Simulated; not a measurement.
# Tb2O2Br2, r2SCAN: a self-consistent calculation at fixed positions

Program: an electronic-structure code (development build), plane waves with its own PAW datasets. The cell is a known structure type with other elements put in, at an estimated volume. It was generated, and needn't be a real material.

## Input

Lengths are in Å, energies in eV and positions fractional. Keys for the starting density, mixing and convergence are left out.

```yaml
crystal:
  lattice:
    - [4.00783039, 0.0, 0.0]
    - [0.0, 4.00783039, 0.0]
    - [0.0, 0.0, 7.11547119]
  atoms:
    - { symbol: Tb, position: [0.0, 0.5, 0.164] }
    - { symbol: Tb, position: [0.5, 0.0, 0.836] }
    - { symbol: O, position: [0.0, 0.0, 0.0] }
    - { symbol: O, position: [0.5, 0.5, 0.0] }
    - { symbol: Br, position: [0.0, 0.5, 0.635] }
    - { symbol: Br, position: [0.5, 0.0, 0.365] }
kpoints:
  mp_grid: { grid: [5, 5, 3], shift: [0.5, 0.5, 0.0] }
magnetization:
  spin_polarized: false
scf:
  occupations: { method: gaussian, width: 0.2843 }
  lower_state_search: "off"
hamiltonian:
  pseudopotentials: { kind: paw }
  xc: r2scan
basis:
  ecutwfc: 500
```

## Result

- Free energy: -26636.4240 eV per cell, -4439.4040 eV per atom (its zero depends on the PAW datasets)
- Energy extrapolated to zero smearing: -26636.1228 eV per cell
- Valence electrons: 64
- k-points at the start of the run: 12
- Spin: not polarised

Electrons near each atom are the smooth valence density's integral over a sphere (radii in Å: Tb 1.40, O 0.95, Br 1.40). The spheres may overlap, only waves up to 11 Å⁻¹ are summed, and the values aren't ionic charges.

| Atom | Electrons |
|---|---|
| Tb 1 | 16.75 |
| Tb 2 | 16.75 |
| O 3 | 5.71 |
| O 4 | 5.71 |
| Br 5 | 6.17 |
| Br 6 | 6.17 |

Long-wave Fourier components of the smooth valence density, as its integral over the cell times exp(-iG·r), in electrons:

| h k l | d, Å | Re | Im |
|---|---|---|---|
| 0 0 1 | 7.115 | 21.1 | 0.00 |
| 0 0 2 | 3.558 | -3.06 | 0.00 |
| 0 1 1 | 3.492 | 0.00 | 16.4 |
| 0 1 -1 | 3.492 | 0.00 | -16.4 |
| 1 0 1 | 3.492 | 0.00 | -16.4 |
| 1 0 -1 | 3.492 | 0.00 | 16.4 |
| 1 1 0 | 2.834 | -18.4 | 0.00 |
| 1 -1 0 | 2.834 | -18.4 | 0.00 |
| 0 1 2 | 2.661 | 0.00 | 23.0 |
| 0 1 -2 | 2.661 | 0.00 | -23.0 |
| 1 0 2 | 2.661 | 0.00 | -23.0 |
| 1 0 -2 | 2.661 | 0.00 | 23.0 |
| 1 1 1 | 2.633 | 0.51 | 0.00 |
| 1 1 -1 | 2.633 | 0.51 | 0.00 |

A later search on this cell and these settings reached a state 347 meV per atom lower, so the state above isn't the ground state.
